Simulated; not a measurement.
# Ag6Se4Rb2, a composed functional: a self-consistent calculation at fixed positions

Program: an electronic-structure code (development build), plane waves with its own PAW datasets. The cell is a slab in vacuum. It was generated, and needn't be a real material.

## Input

Lengths are in Å, energies in eV and positions fractional. Keys for the starting density, mixing and convergence are left out.

```yaml
crystal:
  lattice:
    - [9.917885, 0.0, 0.0]
    - [-3.595408, -8.349429, 0.0]
    - [0.0, 0.0, 20.0360182]
  atoms:
    - { symbol: Ag, position: [0.538494, 0.678435, 0.43415277] }
    - { symbol: Ag, position: [0.256563, 0.112519, 0.57576401] }
    - { symbol: Se, position: [0.650145, 0.664416, 0.56018701] }
    - { symbol: Se, position: [0.140941, 0.113308, 0.45765955] }
    - { symbol: Ag, position: [0.258902, 0.42341, 0.50505166] }
    - { symbol: Ag, position: [0.534455, 0.348688, 0.50892298] }
    - { symbol: Ag, position: [0.407779, 0.759987, 0.57486652] }
    - { symbol: Ag, position: [0.353761, 0.966722, 0.46065889] }
    - { symbol: Se, position: [0.300361, 0.693841, 0.4280994] }
    - { symbol: Se, position: [0.633132, 0.285851, 0.42423599] }
    - { symbol: Rb, position: [0.836512, 0.107047, 0.53401632] }
    - { symbol: Rb, position: [0.962971, 0.68798, 0.50079024] }
kpoints:
  mp_grid: { grid: [2, 2, 1], shift: [0.0, 0.5, 0.0] }
magnetization:
  spin_polarized: false
scf:
  occupations: { method: fermi_dirac, width: 0.0291 }
  lower_state_search: "off"
hamiltonian:
  pseudopotentials: { kind: paw }
  xc:
    exchange: { pbe: { weight: 1.0, kappa: 0.967, mu: 0.1758 } }
    correlation: pbe
efield:
  axis: 3
  dipole_correction: true
basis:
  ecutwfc: 420
```

## Result

- Free energy: -73622.1833 eV per cell, -6135.1819 eV per atom (its zero depends on the PAW datasets)
- Energy extrapolated to zero smearing: -73622.1825 eV per cell
- Valence electrons: 196
- k-points at the start of the run: 2
- Spin: not polarised

Electrons near each atom are the smooth valence density's integral over a sphere (radii in Å: Ag 1.40, Se 1.40, Rb 1.40). The spheres may overlap, only waves up to 11 Å⁻¹ are summed, and the values aren't ionic charges.

| Atom | Electrons |
|---|---|
| Ag 1 | 17.96 |
| Ag 2 | 17.88 |
| Se 3 | 14.85 |
| Se 4 | 14.84 |
| Ag 5 | 17.86 |
| Ag 6 | 18.23 |
| Ag 7 | 17.82 |
| Ag 8 | 17.96 |
| Se 9 | 15.03 |
| Se 10 | 15.14 |
| Rb 11 | 7.44 |
| Rb 12 | 7.45 |

Long-wave Fourier components of the smooth valence density, as its integral over the cell times exp(-iG·r), in electrons:

| h k l | d, Å | Re | Im |
|---|---|---|---|
| 0 0 1 | 20.036 | -182 | -4.14 |
| 0 0 2 | 10.018 | 145 | 7.90 |
| 1 0 0 | 9.109 | -65.7 | -46.0 |
| 0 1 0 | 8.349 | -3.67 | 8.07 |
| 1 0 1 | 8.292 | 60.7 | 46.1 |
| 1 0 -1 | 8.292 | 58.8 | 39.7 |
| 1 -1 0 | 7.907 | 21.5 | -3.03 |
| 0 1 1 | 7.707 | 2.61 | -2.05 |
| 0 1 -1 | 7.707 | 5.74 | -9.27 |
| 1 -1 1 | 7.355 | -22.6 | 13.8 |
| 1 -1 -1 | 7.355 | -20.0 | -6.78 |
| 1 0 2 | 6.740 | -43.8 | -40.2 |
| 1 0 -2 | 6.740 | -43.5 | -28.9 |
| 0 0 3 | 6.679 | -93.1 | -10.9 |

This state isn't known to be the ground state.
